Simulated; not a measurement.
# Pt4Sb4Se4, PBE with spin-orbit coupling: a self-consistent calculation at fixed positions

Program: an electronic-structure code (development build), plane waves with its own PAW datasets. The cell is a known structure type with other elements put in, then strained and with its atoms displaced. It was generated, and needn't be a real material.

## Input

Lengths are in Å, energies in eV and positions fractional. Keys for the starting density, mixing and convergence are left out.

```yaml
crystal:
  lattice:
    - [6.126569, -0.041225, -0.100362]
    - [-0.041225, 6.419914, 0.024025]
    - [-0.100362, 0.024025, 6.061666]
  atoms:
    - { symbol: Pt, position: [0.26179, 0.766913, 0.231956] }
    - { symbol: Pt, position: [0.236318, 0.245964, 0.765427] }
    - { symbol: Pt, position: [0.764778, 0.74841, 0.724507] }
    - { symbol: Pt, position: [0.782239, 0.233654, 0.259783] }
    - { symbol: Sb, position: [0.141085, 0.143958, 0.133798] }
    - { symbol: Sb, position: [0.379598, 0.879792, 0.630661] }
    - { symbol: Sb, position: [0.637307, 0.383358, 0.891116] }
    - { symbol: Sb, position: [0.89292, 0.621011, 0.380169] }
    - { symbol: Se, position: [0.624304, 0.8693, 0.109345] }
    - { symbol: Se, position: [0.852106, 0.119544, 0.630655] }
    - { symbol: Se, position: [0.126829, 0.604424, 0.857946] }
    - { symbol: Se, position: [0.379903, 0.394181, 0.377313] }
kpoints:
  mp_grid: { grid: [3, 3, 3], shift: [0.5, 0.5, 0.5] }
magnetization:
  noncollinear: true
  spin_orbit: true
scf:
  occupations: { method: gaussian, width: 0.0129 }
hamiltonian:
  pseudopotentials: { kind: paw_fr }
  xc: pbe
basis:
  ecutwfc: 420
```

## Result

- Free energy: -98057.5277 eV per cell, -8171.4606 eV per atom (its zero depends on the PAW datasets)
- Energy extrapolated to zero smearing: -98057.5272 eV per cell
- Valence electrons: 196
- k-points at the start of the run: 14
- Spin: spinor wavefunctions, with every site's spin moment under 0.01 μB

Electrons near each atom are the smooth valence density's integral over a sphere (radii in Å: Pt 1.40, Sb 1.40, Se 1.40). The spheres may overlap, only waves up to 11 Å⁻¹ are summed, and the values aren't ionic charges.

| Atom | Electrons |
|---|---|
| Pt 1 | 17.23 |
| Pt 2 | 17.28 |
| Pt 3 | 17.36 |
| Pt 4 | 17.30 |
| Sb 5 | 13.47 |
| Sb 6 | 13.22 |
| Sb 7 | 13.20 |
| Sb 8 | 13.30 |
| Se 9 | 15.14 |
| Se 10 | 15.29 |
| Se 11 | 15.21 |
| Se 12 | 15.07 |

Long-wave Fourier components of the smooth valence density, as its integral over the cell times exp(-iG·r), in electrons:

| h k l | d, Å | Re | Im |
|---|---|---|---|
| 0 1 0 | 6.419 | -0.42 | -0.43 |
| 1 0 0 | 6.124 | 3.25 | 0.21 |
| 0 0 1 | 6.059 | 0.25 | 1.55 |
| 1 -1 0 | 4.460 | -2.21 | 9.88 |
| 0 1 1 | 4.423 | -1.42 | -0.91 |
| 1 1 0 | 4.402 | -3.11 | 0.50 |
| 0 1 -1 | 4.390 | 1.31 | 1.41 |
| 1 0 -1 | 4.380 | 0.19 | -8.46 |
| 1 0 1 | 4.238 | -4.31 | -0.47 |
| 1 -1 -1 | 3.643 | -3.82 | -15.4 |
| 1 1 -1 | 3.594 | 0.43 | 16.4 |
| 1 -1 1 | 3.543 | -0.06 | 17.0 |
| 1 1 1 | 3.531 | -8.59 | -25.4 |
| 0 2 0 | 3.210 | -40.2 | -0.46 |

This state isn't known to be the ground state.
